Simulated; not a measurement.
# CdF11AuZr2, r2SCAN: a self-consistent calculation at fixed positions

Program: an electronic-structure code (development build), plane waves with its own PAW datasets. The cell is a known structure type with other elements put in, then strained and with its atoms displaced. It was generated, and needn't be a real material.

## Input

Lengths are in Å, energies in eV and positions fractional. Keys for the starting density, mixing and convergence are left out.

```yaml
crystal:
  lattice:
    - [4.787162, 3.579669, -0.001641]
    - [4.788098, -3.580922, 0.002418]
    - [3.467286, 0.003627, -7.196438]
  atoms:
    - { symbol: Cd, position: [0.025473, 0.992117, 0.990539] }
    - { symbol: F, position: [0.251063, 0.792623, 0.674228] }
    - { symbol: F, position: [0.203808, 0.757424, 0.310038] }
    - { symbol: F, position: [0.775597, 0.191109, 0.303037] }
    - { symbol: F, position: [0.818862, 0.225376, 0.675985] }
    - { symbol: Au, position: [0.012268, 0.008847, 0.497616] }
    - { symbol: F, position: [0.282521, 0.268588, 0.887703] }
    - { symbol: F, position: [0.707468, 0.733324, 0.101012] }
    - { symbol: F, position: [0.339339, 0.668411, 0.996477] }
    - { symbol: F, position: [0.663496, 0.350373, 0.000871] }
    - { symbol: Zr, position: [0.507269, 0.511428, 0.768454] }
    - { symbol: Zr, position: [0.482493, 0.495035, 0.244344] }
    - { symbol: F, position: [0.240022, 0.239439, 0.348131] }
    - { symbol: F, position: [0.726214, 0.749693, 0.670489] }
    - { symbol: F, position: [0.521415, 0.477558, 0.505265] }
kpoints:
  mp_grid: { grid: [3, 3, 3], shift: [0.0, 0.0, 0.5] }
magnetization:
  spin_polarized: false
scf:
  occupations: { method: fermi_dirac }
  lower_state_search: "off"
hamiltonian:
  pseudopotentials: { kind: paw }
  xc: r2scan
basis:
  ecutwfc: 500
```

## Result

- Free energy: -38741.5128 eV per cell, -2582.7675 eV per atom (its zero depends on the PAW datasets)
- Energy extrapolated to zero smearing: -38741.4411 eV per cell
- Valence electrons: 140
- k-points at the start of the run: 14
- Spin: not polarised

Electrons near each atom are the smooth valence density's integral over a sphere (radii in Å: Cd 1.40, F 0.96, Au 1.40, Zr 1.40). The spheres may overlap, only waves up to 11 Å⁻¹ are summed, and the values aren't ionic charges.

| Atom | Electrons |
|---|---|
| Cd 1 | 18.29 |
| F 2 | 6.76 |
| F 3 | 6.75 |
| F 4 | 6.72 |
| F 5 | 6.74 |
| Au 6 | 17.90 |
| F 7 | 6.75 |
| F 8 | 6.73 |
| F 9 | 6.78 |
| F 10 | 6.76 |
| Zr 11 | 10.15 |
| Zr 12 | 10.03 |
| F 13 | 6.77 |
| F 14 | 6.74 |
| F 15 | 6.77 |

Long-wave Fourier components of the smooth valence density, as its integral over the cell times exp(-iG·r), in electrons:

| h k l | d, Å | Re | Im |
|---|---|---|---|
| 0 0 1 | 7.197 | 1.71 | 1.29 |
| 0 1 0 | 5.512 | 6.25 | 0.08 |
| 1 0 0 | 5.508 | 3.81 | -4.06 |
| 1 0 1 | 5.113 | -8.59 | -1.71 |
| 0 1 1 | 5.111 | -7.98 | 3.63 |
| 1 1 1 | 4.709 | 1.51 | -0.06 |
| 1 1 0 | 4.313 | 64.8 | -7.03 |
| 0 1 -1 | 3.888 | -0.32 | 3.32 |
| 1 0 -1 | 3.884 | -1.40 | 0.04 |
| 1 1 2 | 3.650 | 11.6 | -3.63 |
| 0 0 2 | 3.598 | 13.9 | 1.97 |
| 1 -1 0 | 3.580 | 44.0 | -0.37 |
| 1 0 2 | 3.489 | 46.6 | -0.21 |
| 0 1 2 | 3.486 | 45.5 | 0.26 |

This state isn't known to be the ground state.
